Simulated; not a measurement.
# Sc2Cl6, r2SCAN: a self-consistent calculation at fixed positions

Program: an electronic-structure code (development build), plane waves with its own PAW datasets. The cell is strained, with displaced atoms. It was generated, and needn't be a real material.

## Input

Lengths are in Å, energies in eV and positions fractional. Keys for the starting density, mixing and convergence are left out.

```yaml
crystal:
  lattice:
    - [6.542954, -0.057294, -0.026057]
    - [-3.321095, 5.483405, 0.005498]
    - [0.00885, -3.644588, 5.984156]
  atoms:
    - { symbol: Sc, position: [0.331172, 0.652007, 0.996002] }
    - { symbol: Sc, position: [0.664578, 0.321436, 0.9944] }
    - { symbol: Cl, position: [0.728196, 0.155802, 0.239422] }
    - { symbol: Cl, position: [0.09236, 0.813917, 0.240363] }
    - { symbol: Cl, position: [0.422177, 0.497626, 0.2392] }
    - { symbol: Cl, position: [0.264333, 0.841553, 0.767624] }
    - { symbol: Cl, position: [0.925846, 0.174279, 0.766043] }
    - { symbol: Cl, position: [0.571647, 0.496815, 0.753815] }
kpoints:
  mp_grid: { grid: [4, 4, 3], shift: [0.5, 0.0, 0.0] }
magnetization:
  spin_polarized: false
scf:
  occupations: { method: fermi_dirac, width: 0.1002 }
  lower_state_search: "off"
hamiltonian:
  pseudopotentials: { kind: paw }
  xc: r2scan
basis:
  ecutwfc: 500
```

## Result

- Free energy: -10801.6215 eV per cell, -1350.2027 eV per atom (its zero depends on the PAW datasets)
- Energy extrapolated to zero smearing: -10801.6215 eV per cell
- Valence electrons: 64
- k-points at the start of the run: 24
- Spin: not polarised

Electrons near each atom are the smooth valence density's integral over a sphere (radii in Å: Sc 1.40, Cl 1.28). The spheres may overlap, only waves up to 11 Å⁻¹ are summed, and the values aren't ionic charges.

| Atom | Electrons |
|---|---|
| Sc 1 | 9.44 |
| Sc 2 | 9.36 |
| Cl 3 | 6.24 |
| Cl 4 | 6.23 |
| Cl 5 | 6.23 |
| Cl 6 | 6.25 |
| Cl 7 | 6.24 |
| Cl 8 | 6.22 |

Long-wave Fourier components of the smooth valence density, as the integral over the cell of the density times exp(-iG·r), in electrons:

| h k l | d, Å | Re | Im |
|---|---|---|---|
| 0 0 1 | 5.979 | 20.6 | 0.47 |
| 1 -1 0 | 5.402 | -9.44 | 0.57 |
| 1 0 0 | 5.304 | -10.2 | -0.93 |
| 0 1 -1 | 5.222 | -9.13 | -0.70 |
| 1 -1 1 | 4.772 | -9.36 | 1.67 |
| 1 0 -1 | 4.747 | -8.31 | -0.59 |
| 0 1 0 | 4.654 | -8.46 | -0.64 |
| 1 -1 -1 | 3.523 | -6.51 | -0.03 |
| 1 0 1 | 3.478 | -6.41 | -0.23 |
| 0 1 -2 | 3.469 | -6.72 | -0.91 |
| 2 -1 0 | 3.271 | 1.40 | -0.26 |
| 1 -2 1 | 3.203 | 1.55 | -1.13 |
| 1 1 -1 | 3.154 | 1.67 | 0.61 |
| 1 0 -2 | 3.027 | -5.43 | 0.18 |

This state isn't known to be the ground state.
